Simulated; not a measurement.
# ErSi3, r2SCAN: a self-consistent calculation at fixed positions

Program: an electronic-structure code (development build), plane waves with its own PAW datasets. The cell is a known structure type with other elements put in, at an estimated volume. It was generated, and needn't be a real material.

## Input

Lengths are in Å, energies in eV and positions fractional. Keys for the starting density, mixing and convergence are left out.

```yaml
crystal:
  lattice:
    - [4.113154, 0.0, 0.0]
    - [0.0, 4.113154, 0.0]
    - [0.0, 0.0, 4.113154]
  atoms:
    - { symbol: Er, position: [0.0, 0.0, 0.0] }
    - { symbol: Si, position: [0.0, 0.5, 0.5] }
    - { symbol: Si, position: [0.5, 0.0, 0.5] }
    - { symbol: Si, position: [0.5, 0.5, 0.0] }
kpoints:
  mp_grid: { grid: [5, 5, 5], shift: [0.0, 0.0, 0.0] }
magnetization:
  spin_polarized: false
scf:
  occupations: { method: fermi_dirac }
  lower_state_search: standard
hamiltonian:
  pseudopotentials: { kind: paw }
  xc: r2scan
basis:
  ecutwfc: 500
```

## Result

- Free energy: -14014.6997 eV per cell, -3503.6749 eV per atom (its zero depends on the PAW datasets)
- Valence electrons: 34
- Spin: not polarised

Electrons near each atom are the smooth valence density's integral over a sphere (radii in Å: Er 1.40, Si 1.40). The spheres may overlap, only waves up to 11 Å⁻¹ are summed, and the values aren't ionic charges.

| Atom | Electrons |
|---|---|
| Er 1 | 20.24 |
| Si 2 | 3.20 |
| Si 3 | 3.20 |
| Si 4 | 3.20 |

Long-wave Fourier components of the smooth valence density, as its integral over the cell times exp(-iG·r), in electrons:

| h k l | d, Å | Re | Im |
|---|---|---|---|
| 0 0 1 | 4.113 | 15.3 | 0.00 |
| 0 1 0 | 4.113 | 15.3 | 0.00 |
| 1 0 0 | 4.113 | 15.3 | 0.00 |
| 0 1 1 | 2.908 | 13.2 | 0.00 |
| 0 1 -1 | 2.908 | 13.2 | 0.00 |
| 1 0 1 | 2.908 | 13.2 | 0.00 |
| 1 0 -1 | 2.908 | 13.2 | 0.00 |
| 1 1 0 | 2.908 | 13.2 | 0.00 |
| 1 -1 0 | 2.908 | 13.2 | 0.00 |
| 1 1 1 | 2.375 | 13.2 | 0.00 |
| 1 1 -1 | 2.375 | 13.2 | 0.00 |
| 1 -1 1 | 2.375 | 13.2 | 0.00 |
| 1 -1 -1 | 2.375 | 13.2 | 0.00 |
| 0 0 2 | 2.057 | 10.6 | 0.00 |

This state isn't known to be the ground state.
